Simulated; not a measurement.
# Ag4Sb4Te4, PBE with spin-orbit coupling: a self-consistent calculation at fixed positions

Program: an electronic-structure code (development build), plane waves with its own PAW datasets. The cell is a known structure type with other elements put in, at an estimated volume. It was generated, and needn't be a real material.

## Input

Lengths are in Å, energies in eV and positions fractional. Keys for the starting density, mixing and convergence are left out.

```yaml
crystal:
  lattice:
    - [6.647522, 0.0, 0.0]
    - [0.0, 6.647522, 0.0]
    - [0.0, 0.0, 6.647522]
  atoms:
    - { symbol: Ag, position: [0.99802, 0.99802, 0.99802] }
    - { symbol: Ag, position: [0.50198, 0.00198, 0.49802] }
    - { symbol: Ag, position: [0.49802, 0.50198, 0.00198] }
    - { symbol: Ag, position: [0.00198, 0.49802, 0.50198] }
    - { symbol: Sb, position: [0.62709, 0.62709, 0.62709] }
    - { symbol: Sb, position: [0.87291, 0.37291, 0.12709] }
    - { symbol: Sb, position: [0.12709, 0.87291, 0.37291] }
    - { symbol: Sb, position: [0.37291, 0.12709, 0.87291] }
    - { symbol: Te, position: [0.37278, 0.37278, 0.37278] }
    - { symbol: Te, position: [0.12722, 0.62722, 0.87278] }
    - { symbol: Te, position: [0.87278, 0.12722, 0.62722] }
    - { symbol: Te, position: [0.62722, 0.87278, 0.12722] }
kpoints:
  mp_grid: { grid: [3, 3, 3], shift: [0.0, 0.0, 0.0] }
magnetization:
  noncollinear: true
  spin_orbit: true
scf:
  occupations: { method: cold, width: 0.1163 }
hamiltonian:
  pseudopotentials: { kind: paw_fr }
  xc: pbe
basis:
  ecutwfc: 420
```

## Result

- Free energy: -84248.5907 eV per cell, -7020.7159 eV per atom (its zero depends on the PAW datasets)
- Energy extrapolated to zero smearing: -84248.5859 eV per cell
- Valence electrons: 200
- k-points at the start of the run: 4
- Spin: spinor wavefunctions, with every site's spin moment under 0.01 μB

Electrons near each atom are the smooth valence density's integral over a sphere (radii in Å: Ag 1.40, Sb 1.40, Te 1.40). The spheres may overlap, only waves up to 11 Å⁻¹ are summed, and the values aren't ionic charges.

| Atom | Electrons |
|---|---|
| Ag 1 | 18.26 |
| Ag 2 | 18.26 |
| Ag 3 | 18.26 |
| Ag 4 | 18.26 |
| Sb 5 | 13.03 |
| Sb 6 | 13.03 |
| Sb 7 | 13.03 |
| Sb 8 | 13.03 |
| Te 9 | 14.14 |
| Te 10 | 14.14 |
| Te 11 | 14.14 |
| Te 12 | 14.14 |

Long-wave Fourier components of the smooth valence density, as its integral over the cell times exp(-iG·r), in electrons:

| h k l | d, Å | Re | Im |
|---|---|---|---|
| 0 1 1 | 4.700 | 0.00 | 2.40 |
| 0 1 -1 | 4.700 | 0.00 | 2.40 |
| 1 0 1 | 4.700 | 0.00 | 2.40 |
| 1 0 -1 | 4.700 | 0.00 | -2.40 |
| 1 1 0 | 4.700 | 0.00 | 2.40 |
| 1 -1 0 | 4.700 | 0.00 | 2.40 |
| 1 1 1 | 3.838 | 28.9 | 1.11 |
| 1 1 -1 | 3.838 | 28.9 | -1.11 |
| 1 -1 1 | 3.838 | 28.9 | -1.11 |
| 1 -1 -1 | 3.838 | 28.9 | 1.11 |
| 0 0 2 | 3.324 | 51.9 | 0.00 |
| 0 2 0 | 3.324 | 51.9 | 0.00 |
| 2 0 0 | 3.324 | 51.9 | 0.00 |
| 0 1 2 | 2.973 | 0.00 | -0.29 |

This state isn't known to be the ground state.
